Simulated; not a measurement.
# S3Re2, a composed functional: a self-consistent calculation at fixed positions

Program: an electronic-structure code (development build), plane waves with its own PAW datasets. The cell is a slab in vacuum. It was generated, and needn't be a real material.

## Input

Lengths are in Å, energies in eV and positions fractional. Keys for the starting density, mixing and convergence are left out.

```yaml
crystal:
  lattice:
    - [3.418115, 0.0, 0.0]
    - [1.7025, 2.948645, 0.0]
    - [0.0, 0.0, 16.693886]
  atoms:
    - { symbol: S, position: [0.84369, 0.848841, 0.05564] }
    - { symbol: S, position: [0.512651, 0.482009, 0.417786] }
    - { symbol: S, position: [0.223665, 0.069106, 0.238441] }
    - { symbol: Re, position: [0.897374, 0.788702, 0.320467] }
    - { symbol: Re, position: [0.589098, 0.463034, 0.150174] }
kpoints:
  mp_grid: { grid: [6, 6, 1], shift: [0.0, 0.0, 0.0] }
magnetization:
  spin_polarized: false
scf:
  occupations: { method: fermi_dirac, width: 0.0186 }
  lower_state_search: "off"
hamiltonian:
  pseudopotentials: { kind: paw }
  xc: { exchange: { rpbe: 0.62, pbe: 0.38 }, correlation: pbesol }
basis:
  ecutwfc: 420
```

## Result

- Free energy: -24500.2343 eV per cell, -4900.0469 eV per atom (its zero depends on the PAW datasets)
- Energy extrapolated to zero smearing: -24500.2315 eV per cell
- Valence electrons: 48
- k-points at the start of the run: 20
- Spin: not polarised

Electrons near each atom are the smooth valence density's integral over a sphere (radii in Å: S 1.32, Re 1.40). The spheres may overlap, only waves up to 11 Å⁻¹ are summed, and the values aren't ionic charges.

| Atom | Electrons |
|---|---|
| S 1 | 5.30 |
| S 2 | 5.26 |
| S 3 | 6.06 |
| Re 4 | 13.70 |
| Re 5 | 13.66 |

Long-wave Fourier components of the smooth valence density, as its integral over the cell times exp(-iG·r), in electrons:

| h k l | d, Å | Re | Im |
|---|---|---|---|
| 0 0 1 | 16.694 | 3.15 | -35.8 |
| 0 0 2 | 8.347 | -11.3 | -2.02 |
| 0 0 3 | 5.565 | 1.47 | -5.02 |
| 0 0 4 | 4.173 | -8.32 | -3.51 |
| 0 0 5 | 3.339 | -4.16 | 7.16 |
| 1 0 0 | 2.960 | -1.05 | 8.99 |
| 1 1 0 | 2.954 | 5.52 | 4.80 |
| 0 1 0 | 2.949 | -4.63 | 6.74 |
| 1 0 1 | 2.915 | 2.88 | 2.03 |
| 1 0 -1 | 2.915 | -9.37 | 2.03 |
| 1 1 1 | 2.909 | 5.70 | -6.39 |
| 1 1 -1 | 2.909 | -0.20 | 0.88 |
| 0 1 1 | 2.904 | 3.30 | 0.66 |
| 0 1 -1 | 2.904 | -6.80 | -5.30 |

This state isn't known to be the ground state.
